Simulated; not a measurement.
# H2Mn2Si2NaOCN, PBE: a self-consistent calculation at fixed positions

Program: an electronic-structure code (development build), plane waves with its own PAW datasets. The cell is a stack of two films. It was generated, and needn't be a real material.

## Input

Lengths are in Å, energies in eV and positions fractional. Keys for the starting density, mixing and convergence are left out.

```yaml
crystal:
  lattice:
    - [5.760154, 0.046781, 0.113793]
    - [0.026338, 3.574955, 0.006456]
    - [0.117826, 0.011874, 6.637976]
  atoms:
    - { symbol: H, position: [0.214641, 0.338573, 0.282955] }
    - { symbol: H, position: [0.603997, 0.86031, 0.359371] }
    - { symbol: Mn, position: [0.839138, 0.35867, 0.198209] }
    - { symbol: Mn, position: [0.968574, 0.84918, 0.454546] }
    - { symbol: Si, position: [0.558599, 0.376434, 0.061991] }
    - { symbol: Si, position: [0.037967, 0.844158, 0.085544] }
    - { symbol: Na, position: [0.064093, 0.566, 0.782953] }
    - { symbol: O, position: [0.373738, 0.061106, 0.716502] }
    - { symbol: C, position: [0.559283, 0.050022, 0.788413] }
    - { symbol: "N", position: [0.76363, 0.049347, 0.840343] }
kpoints:
  mp_grid: { grid: [3, 5, 3], shift: [0.0, 0.5, 0.5] }
magnetization:
  spin_polarized: false
scf:
  occupations: { method: fermi_dirac, width: 0.0658 }
  lower_state_search: "off"
hamiltonian:
  pseudopotentials: { kind: paw }
  xc: pbe
basis:
  ecutwfc: 420
```

## Result

- Free energy: -11777.3779 eV per cell, -1177.7378 eV per atom (its zero depends on the PAW datasets)
- Energy extrapolated to zero smearing: -11777.2876 eV per cell
- Valence electrons: 64
- k-points at the start of the run: 23
- Spin: not polarised

Electrons near each atom are the smooth valence density's integral over a sphere (radii in Å: H 0.66, Mn 1.40, Si 1.40, Na 1.40, O 0.95, C 1.06, N 1.02). The spheres may overlap, only waves up to 11 Å⁻¹ are summed, and the values aren't ionic charges.

| Atom | Electrons |
|---|---|
| H 1 | 0.50 |
| H 2 | 0.49 |
| Mn 3 | 15.25 |
| Mn 4 | 14.14 |
| Si 5 | 3.96 |
| Si 6 | 3.54 |
| Na 7 | 8.60 |
| O 8 | 6.00 |
| C 9 | 5.57 |
| N 10 | 5.27 |

Long-wave Fourier components of the smooth valence density, as its integral over the cell times exp(-iG·r), in electrons:

| h k l | d, Å | Re | Im |
|---|---|---|---|
| 0 0 1 | 6.634 | -0.20 | -0.62 |
| 1 0 0 | 5.757 | 20.7 | 12.7 |
| 1 0 1 | 4.431 | 5.03 | -5.08 |
| 1 0 -1 | 4.270 | -19.6 | 12.5 |
| 0 1 0 | 3.575 | 3.08 | -0.44 |
| 0 0 2 | 3.317 | -12.8 | 3.37 |
| 0 1 1 | 3.151 | -13.3 | -3.30 |
| 0 1 -1 | 3.143 | -3.67 | -18.5 |
| 1 1 0 | 3.058 | -0.81 | 8.47 |
| 1 -1 0 | 3.016 | -12.8 | -10.1 |
| 1 0 2 | 2.922 | 3.32 | 3.08 |
| 2 0 0 | 2.878 | 8.67 | 10.0 |
| 1 0 -2 | 2.829 | 1.77 | -6.05 |
| 1 1 1 | 2.801 | -13.4 | -20.1 |

This state isn't known to be the ground state.
